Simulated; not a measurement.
# PrCr2N6, r2SCAN: a self-consistent calculation at fixed positions

Program: an electronic-structure code (development build), plane waves with its own PAW datasets. The cell is a known structure type with other elements put in, at an estimated volume. It was generated, and needn't be a real material.

## Input

Lengths are in Å, energies in eV and positions fractional. Keys for the starting density, mixing and convergence are left out.

```yaml
crystal:
  lattice:
    - [0.0, 3.789128, 0.0]
    - [4.931435, -1.894564, 0.0]
    - [-1.561245, 1.894564, -6.090749]
  atoms:
    - { symbol: Pr, position: [0.0, 0.0, 0.0] }
    - { symbol: Cr, position: [0.82356, 0.25605, 0.60893] }
    - { symbol: Cr, position: [0.17644, 0.74395, 0.39107] }
    - { symbol: "N", position: [0.97718, 0.64608, 0.69172] }
    - { symbol: "N", position: [0.02282, 0.35392, 0.30828] }
    - { symbol: "N", position: [0.65272, 0.20014, 0.8947] }
    - { symbol: "N", position: [0.34728, 0.79986, 0.1053] }
    - { symbol: "N", position: [0.28053, 0.15575, 0.59469] }
    - { symbol: "N", position: [0.71947, 0.84425, 0.40531] }
kpoints:
  mp_grid: { grid: [5, 4, 3], shift: [0.5, 0.0, 0.5] }
magnetization:
  spin_polarized: true
  magnetic_field: -7.61
scf:
  occupations: { method: fermi_dirac }
hamiltonian:
  pseudopotentials: { kind: paw }
  xc: r2scan
basis:
  ecutwfc: 500
```

## Result

- Free energy: -16021.0550 eV per cell, -1780.1172 eV per atom (its zero depends on the PAW datasets)
- Energy extrapolated to zero smearing: -16020.9798 eV per cell
- Valence electrons: 71
- k-points at the start of the run: 31
- Spin: collinear
- Total spin moment of the cell: about -1.0 μB

Electrons near each atom are the smooth valence density's integral over a sphere (radii in Å: Pr 1.40, Cr 1.40, N 1.02). The spheres may overlap, only waves up to 11 Å⁻¹ are summed, and the values aren't ionic charges. The spin moments are the program's own, from other spheres that don't overlap.

| Atom | Electrons | Spin moment, μB |
|---|---|---|
| Pr 1 | 10.66 | 1.14 |
| Cr 2 | 14.45 | 1.34 |
| Cr 3 | 14.45 | 1.34 |
| N 4 | 4.76 | -0.68 |
| N 5 | 4.76 | -0.68 |
| N 6 | 4.74 | -0.71 |
| N 7 | 4.74 | -0.71 |
| N 8 | 4.73 | -0.81 |
| N 9 | 4.73 | -0.81 |

Long-wave Fourier components of the smooth valence density, as its integral over the cell times exp(-iG·r), in electrons:

| h k l | d, Å | Re | Im |
|---|---|---|---|
| 0 0 1 | 6.091 | -12.5 | 0.00 |
| 0 1 0 | 4.777 | 10.2 | 0.00 |
| 0 1 -1 | 4.315 | -7.66 | 0.00 |
| 1 0 0 | 3.469 | 17.2 | 0.00 |
| 1 -1 1 | 3.469 | 17.2 | 0.00 |
| 0 1 1 | 3.374 | 21.8 | 0.00 |
| 1 0 1 | 3.304 | -17.0 | 0.00 |
| 1 -1 0 | 3.304 | -17.0 | 0.00 |
| 0 0 2 | 3.045 | 8.48 | 0.00 |
| 0 1 -2 | 2.917 | 23.4 | 0.00 |
| 1 0 -1 | 2.790 | 5.29 | 0.00 |
| 1 -1 2 | 2.790 | 5.29 | 0.00 |
| 1 -1 -1 | 2.548 | 5.26 | 0.00 |
| 1 0 2 | 2.548 | 5.26 | 0.00 |

This state isn't known to be the ground state. An open f shell has many self-consistent states, and a run often ends in a higher one.
